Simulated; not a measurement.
# SmAl2Hg2, PBE: a self-consistent calculation at fixed positions

Program: an electronic-structure code (development build), plane waves with its own PAW datasets. The cell is a known structure type with other elements put in, then strained and with its atoms displaced. It was generated, and needn't be a real material.

## Input

Lengths are in Å, energies in eV and positions fractional. Keys for the starting density, mixing and convergence are left out.

```yaml
crystal:
  lattice:
    - [4.529895, 0.04346, -0.007815]
    - [-2.22731, 4.049186, 0.018451]
    - [-0.012504, 0.026869, 7.475459]
  atoms:
    - { symbol: Sm, position: [0.031116, 0.008708, 0.977522] }
    - { symbol: Al, position: [0.341734, 0.650059, 0.636212] }
    - { symbol: Al, position: [0.659839, 0.337292, 0.357075] }
    - { symbol: Hg, position: [0.319091, 0.660872, 0.280229] }
    - { symbol: Hg, position: [0.639109, 0.32824, 0.72364] }
kpoints:
  mp_grid: { grid: [5, 5, 3], shift: [0.0, 0.5, 0.0] }
magnetization:
  spin_polarized: false
scf:
  occupations: { method: fermi_dirac }
  lower_state_search: "off"
hamiltonian:
  pseudopotentials: { kind: paw }
  xc: pbe
basis:
  ecutwfc: 420
```

## Result

- Free energy: -36942.2905 eV per cell, -7388.4581 eV per atom (its zero depends on the PAW datasets)
- Energy extrapolated to zero smearing: -36941.8233 eV per cell
- Valence electrons: 62
- k-points at the start of the run: 38
- Spin: not polarised

Electrons near each atom are the smooth valence density's integral over a sphere (radii in Å: Sm 1.40, Al 1.40, Hg 1.40). The spheres may overlap, only waves up to 11 Å⁻¹ are summed, and the values aren't ionic charges.

| Atom | Electrons |
|---|---|
| Sm 1 | 13.57 |
| Al 2 | 1.96 |
| Al 3 | 1.89 |
| Hg 4 | 18.71 |
| Hg 5 | 18.76 |

Long-wave Fourier components of the smooth valence density, as its integral over the cell times exp(-iG·r), in electrons:

| h k l | d, Å | Re | Im |
|---|---|---|---|
| 0 0 1 | 7.475 | 4.49 | 2.01 |
| 0 1 0 | 4.070 | -5.70 | -1.18 |
| 1 0 0 | 3.990 | -6.68 | -4.25 |
| 1 -1 0 | 3.927 | -4.01 | -2.82 |
| 0 0 2 | 3.738 | -17.7 | 3.57 |
| 0 1 1 | 3.586 | 36.2 | 1.41 |
| 0 1 -1 | 3.564 | -10.1 | -2.93 |
| 1 0 1 | 3.521 | -9.04 | -2.99 |
| 1 0 -1 | 3.519 | 34.5 | 0.47 |
| 1 -1 -1 | 3.486 | -11.0 | -5.28 |
| 1 -1 1 | 3.467 | 35.5 | 2.27 |
| 0 1 2 | 2.763 | 12.3 | 1.91 |
| 0 1 -2 | 2.743 | 24.8 | -1.59 |
| 1 0 2 | 2.728 | 25.6 | 2.64 |

This state isn't known to be the ground state.
